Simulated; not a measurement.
# As3Rb2Cu, a composed functional: a self-consistent calculation at fixed positions

Program: an electronic-structure code (development build), plane waves with its own PAW datasets. The cell is a known structure type with other elements put in, at an estimated volume. It was generated, and needn't be a real material.

## Input

Lengths are in Å, energies in eV and positions fractional. Keys for the starting density, mixing and convergence are left out.

```yaml
crystal:
  lattice:
    - [4.287663, 0.0, 0.0]
    - [0.0, 4.287663, 0.0]
    - [0.0, 0.0, 9.446125]
  atoms:
    - { symbol: As, position: [0.0, 0.5, 0.3835] }
    - { symbol: As, position: [0.5, 0.0, 0.6165] }
    - { symbol: Rb, position: [0.0, 0.5, 0.7315] }
    - { symbol: Rb, position: [0.5, 0.0, 0.2685] }
    - { symbol: As, position: [0.5, 0.5, 0.0] }
    - { symbol: Cu, position: [0.0, 0.0, 0.0] }
kpoints:
  mp_grid: { grid: [4, 4, 2], shift: [0.5, 0.5, 0.5] }
magnetization:
  spin_polarized: false
scf:
  occupations: { method: methfessel_paxton, width: 0.042 }
  lower_state_search: "off"
hamiltonian:
  pseudopotentials: { kind: paw }
  xc: { exchange: r2scan, correlation: pbe }
basis:
  ecutwfc: 500
```

## Result

- Free energy: -27772.3871 eV per cell, -4628.7312 eV per atom (its zero depends on the PAW datasets)
- Energy extrapolated to zero smearing: -27772.3858 eV per cell
- Valence electrons: 82
- k-points at the start of the run: 3
- Spin: not polarised

Electrons near each atom are the smooth valence density's integral over a sphere (radii in Å: As 1.40, Rb 1.40, Cu 1.40). The spheres may overlap, only waves up to 11 Å⁻¹ are summed, and the values aren't ionic charges.

| Atom | Electrons |
|---|---|
| As 1 | 13.66 |
| As 2 | 13.66 |
| Rb 3 | 7.57 |
| Rb 4 | 7.57 |
| As 5 | 13.72 |
| Cu 6 | 17.96 |

Long-wave Fourier components of the smooth valence density, as its integral over the cell times exp(-iG·r), in electrons:

| h k l | d, Å | Re | Im |
|---|---|---|---|
| 0 0 1 | 9.446 | 9.50 | 0.00 |
| 0 0 2 | 4.723 | 19.9 | 0.00 |
| 0 1 0 | 4.288 | 4.25 | 0.00 |
| 1 0 0 | 4.288 | 4.25 | 0.00 |
| 0 1 1 | 3.904 | 4.33 | 4.63 |
| 0 1 -1 | 3.904 | 4.33 | -4.63 |
| 1 0 1 | 3.904 | 4.33 | -4.63 |
| 1 0 -1 | 3.904 | 4.33 | 4.63 |
| 0 1 2 | 3.175 | 4.59 | -18.5 |
| 0 1 -2 | 3.175 | 4.59 | 18.5 |
| 1 0 2 | 3.175 | 4.59 | 18.5 |
| 1 0 -2 | 3.175 | 4.59 | -18.5 |
| 0 0 3 | 3.149 | 40.0 | 0.00 |
| 1 1 0 | 3.032 | -3.90 | 0.00 |

This state isn't known to be the ground state.
